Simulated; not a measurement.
# Pt4Br8, r2SCAN: a self-consistent calculation at fixed positions

Program: an electronic-structure code (development build), plane waves with its own PAW datasets. The cell is a slab in vacuum. It was generated, and needn't be a real material.

## Input

Lengths are in Å, energies in eV and positions fractional. Keys for the starting density, mixing and convergence are left out.

```yaml
crystal:
  lattice:
    - [3.802552, 0.0, 0.0]
    - [1.932267, -6.034161, 0.0]
    - [0.0, 0.0, 29.1020004]
  atoms:
    - { symbol: Pt, position: [0.004402, 0.030383, 0.29207614] }
    - { symbol: Pt, position: [0.476509, 0.134077, 0.39571668] }
    - { symbol: Pt, position: [0.962154, 0.193874, 0.50345527] }
    - { symbol: Pt, position: [0.323544, 0.330192, 0.61445416] }
    - { symbol: Br, position: [0.063136, 0.847502, 0.36433085] }
    - { symbol: Br, position: [0.529329, 0.934126, 0.48216982] }
    - { symbol: Br, position: [0.012772, 0.052919, 0.59613814] }
    - { symbol: Br, position: [0.438474, 0.142652, 0.70792386] }
    - { symbol: Br, position: [0.458095, 0.292358, 0.31253291] }
    - { symbol: Br, position: [0.865913, 0.42664, 0.42631219] }
    - { symbol: Br, position: [0.277437, 0.504621, 0.53854782] }
    - { symbol: Br, position: [0.761133, 0.594206, 0.64373271] }
kpoints:
  mp_grid: { grid: [5, 3, 1], shift: [0.0, 0.5, 0.0] }
magnetization:
  spin_polarized: false
scf:
  occupations: { method: fermi_dirac }
  lower_state_search: "off"
hamiltonian:
  pseudopotentials: { kind: paw }
  xc: r2scan
efield:
  axis: 3
  dipole_correction: true
basis:
  ecutwfc: 500
```

## Result

- Free energy: -72486.4588 eV per cell, -6040.5382 eV per atom (its zero depends on the PAW datasets)
- Energy extrapolated to zero smearing: -72486.2196 eV per cell
- Valence electrons: 128
- k-points at the start of the run: 8
- Spin: not polarised

Electrons near each atom are the smooth valence density's integral over a sphere (radii in Å: Pt 1.40, Br 1.40). The spheres may overlap, only waves up to 11 Å⁻¹ are summed, and the values aren't ionic charges.

| Atom | Electrons |
|---|---|
| Pt 1 | 16.96 |
| Pt 2 | 16.75 |
| Pt 3 | 16.82 |
| Pt 4 | 16.84 |
| Br 5 | 6.17 |
| Br 6 | 6.17 |
| Br 7 | 6.08 |
| Br 8 | 5.86 |
| Br 9 | 6.23 |
| Br 10 | 6.06 |
| Br 11 | 6.09 |
| Br 12 | 6.04 |

Long-wave Fourier components of the smooth valence density, as the integral over the cell of the density times exp(-iG·r), in electrons:

| h k l | d, Å | Re | Im |
|---|---|---|---|
| 0 0 1 | 29.102 | -89.0 | -13.7 |
| 0 0 2 | 14.551 | 15.0 | 6.67 |
| 0 0 3 | 9.701 | 22.4 | 10.5 |
| 0 0 4 | 7.276 | -11.0 | -11.9 |
| 0 1 0 | 6.034 | 24.1 | -47.1 |
| 0 1 1 | 5.909 | -11.4 | 10.5 |
| 0 1 -1 | 5.909 | -10.8 | 58.4 |
| 0 0 5 | 5.820 | -5.73 | -4.88 |
| 0 1 2 | 5.574 | -9.77 | 13.9 |
| 0 1 -2 | 5.574 | -7.03 | -34.5 |
| 0 1 3 | 5.124 | 9.77 | -9.36 |
| 0 1 -3 | 5.124 | 2.76 | 3.49 |
| 0 0 6 | 4.850 | 2.95 | 15.6 |
| 0 1 4 | 4.645 | 8.98 | -3.91 |

This state isn't known to be the ground state.
